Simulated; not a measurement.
# S2Cu3Cl2O6, PBE: a self-consistent calculation at fixed positions

Program: an electronic-structure code (development build), plane waves with its own PAW datasets. The cell is a known structure type with other elements put in, then strained and with its atoms displaced. It was generated, and needn't be a real material.

## Input

Lengths are in Å, energies in eV and positions fractional. Keys for the starting density, mixing and convergence are left out.

```yaml
crystal:
  lattice:
    - [4.33574, 2.99663, -0.01281]
    - [4.368468, -3.043662, 0.10848]
    - [2.479163, 0.124986, -6.773521]
  atoms:
    - { symbol: S, position: [0.88529, 0.838886, 0.761333] }
    - { symbol: S, position: [0.163576, 0.173372, 0.268459] }
    - { symbol: Cu, position: [0.008623, 0.96583, 0.043311] }
    - { symbol: Cu, position: [0.445853, 0.419933, 0.80436] }
    - { symbol: Cu, position: [0.519109, 0.557838, 0.169687] }
    - { symbol: Cl, position: [0.275944, 0.308208, 0.650628] }
    - { symbol: Cl, position: [0.709646, 0.741935, 0.364127] }
    - { symbol: O, position: [0.799104, 0.088943, 0.860053] }
    - { symbol: O, position: [0.893818, 0.258731, 0.164909] }
    - { symbol: O, position: [0.248628, 0.874241, 0.175225] }
    - { symbol: O, position: [0.126933, 0.788618, 0.834911] }
    - { symbol: O, position: [0.340549, 0.339779, 0.116091] }
    - { symbol: O, position: [0.665686, 0.625335, 0.903298] }
kpoints:
  mp_grid: { grid: [4, 4, 3], shift: [0.5, 0.5, 0.5] }
magnetization:
  spin_polarized: false
scf:
  occupations: { method: fermi_dirac }
  lower_state_search: "off"
hamiltonian:
  pseudopotentials: { kind: paw }
  xc: pbe
basis:
  ecutwfc: 420
```

## Result

- Free energy: -27232.6157 eV per cell, -2094.8166 eV per atom (its zero depends on the PAW datasets)
- Energy extrapolated to zero smearing: -27232.5275 eV per cell
- Valence electrons: 119
- k-points at the start of the run: 24
- Spin: not polarised

Electrons near each atom are the smooth valence density's integral over a sphere (radii in Å: S 1.32, Cu 1.40, Cl 1.28, O 0.95). The spheres may overlap, only waves up to 11 Å⁻¹ are summed, and the values aren't ionic charges.

| Atom | Electrons |
|---|---|
| S 1 | 7.73 |
| S 2 | 6.88 |
| Cu 3 | 20.51 |
| Cu 4 | 19.01 |
| Cu 5 | 19.49 |
| Cl 6 | 6.48 |
| Cl 7 | 6.18 |
| O 8 | 5.94 |
| O 9 | 5.78 |
| O 10 | 5.90 |
| O 11 | 6.08 |
| O 12 | 5.91 |
| O 13 | 5.66 |

Long-wave Fourier components of the smooth valence density, as its integral over the cell times exp(-iG·r), in electrons:

| h k l | d, Å | Re | Im |
|---|---|---|---|
| 0 0 1 | 6.796 | 44.5 | -4.38 |
| 0 1 0 | 4.919 | -9.65 | 1.77 |
| 1 0 0 | 4.808 | -8.94 | -5.95 |
| 1 0 1 | 4.429 | 5.61 | -2.95 |
| 0 1 1 | 4.345 | 10.6 | -1.16 |
| 1 1 1 | 4.184 | 4.25 | -1.66 |
| 1 1 0 | 4.103 | 41.0 | 6.37 |
| 0 1 -1 | 3.701 | -2.41 | 7.01 |
| 1 0 -1 | 3.561 | 3.26 | 1.90 |
| 0 0 2 | 3.398 | -20.3 | -9.31 |
| 1 1 2 | 3.192 | -16.2 | -13.5 |
| 1 0 2 | 3.131 | 11.2 | 3.75 |
| 1 1 -1 | 3.086 | 59.5 | 5.37 |
| 0 1 2 | 3.044 | 17.7 | 4.56 |

This state isn't known to be the ground state.
